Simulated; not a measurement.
# NdZn2Mg, PBE: a self-consistent calculation at fixed positions

Program: an electronic-structure code (development build), plane waves with its own PAW datasets. The cell is a known structure type with other elements put in, then strained and with its atoms displaced. It was generated, and needn't be a real material.

## Input

Lengths are in Å, energies in eV and positions fractional. Keys for the starting density, mixing and convergence are left out.

```yaml
crystal:
  lattice:
    - [0.085213, 3.276283, 3.31585]
    - [3.460839, -0.023622, 3.424685]
    - [3.466727, 3.391006, -0.02951]
  atoms:
    - { symbol: Nd, position: [0.003659, 0.051493, 0.948908] }
    - { symbol: Zn, position: [0.348069, 0.233959, 0.290497] }
    - { symbol: Zn, position: [0.737184, 0.810149, 0.746909] }
    - { symbol: Mg, position: [0.499258, 0.538323, 0.438969] }
kpoints:
  mp_grid: { grid: [5, 5, 5], shift: [0.5, 0.0, 0.5] }
magnetization:
  spin_polarized: false
scf:
  occupations: { method: fermi_dirac }
  lower_state_search: "off"
hamiltonian:
  pseudopotentials: { kind: paw }
  xc: pbe
basis:
  ecutwfc: 420
```

## Result

- Free energy: -15891.3819 eV per cell, -3972.8455 eV per atom (its zero depends on the PAW datasets)
- Energy extrapolated to zero smearing: -15891.0979 eV per cell
- Valence electrons: 48
- k-points at the start of the run: 63
- Spin: not polarised

Electrons near each atom are the smooth valence density's integral over a sphere (radii in Å: Nd 1.40, Zn 1.40, Mg 1.40). The spheres may overlap, only waves up to 11 Å⁻¹ are summed, and the values aren't ionic charges.

| Atom | Electrons |
|---|---|
| Nd 1 | 11.75 |
| Zn 2 | 11.49 |
| Zn 3 | 11.37 |
| Mg 4 | 9.08 |

Long-wave Fourier components of the smooth valence density, as its integral over the cell times exp(-iG·r), in electrons:

| h k l | d, Å | Re | Im |
|---|---|---|---|
| 0 0 1 | 3.965 | -1.69 | 0.11 |
| 0 1 0 | 3.955 | 5.07 | -1.51 |
| 1 1 1 | 3.916 | 4.86 | -3.73 |
| 1 0 0 | 3.788 | -5.69 | 1.49 |
| 0 1 1 | 3.420 | -2.37 | 5.63 |
| 1 1 0 | 3.382 | -2.10 | 2.79 |
| 1 0 1 | 3.342 | -0.69 | 11.0 |
| 1 2 1 | 2.434 | 22.4 | -11.3 |
| 0 1 -1 | 2.428 | 22.6 | -6.87 |
| 1 1 2 | 2.424 | 20.9 | -3.55 |
| 1 0 -1 | 2.376 | 24.1 | -5.98 |
| 1 -1 0 | 2.358 | 22.3 | 1.32 |
| 2 1 1 | 2.329 | 18.8 | -7.65 |
| 1 2 2 | 2.077 | -3.42 | -0.46 |

This state isn't known to be the ground state.
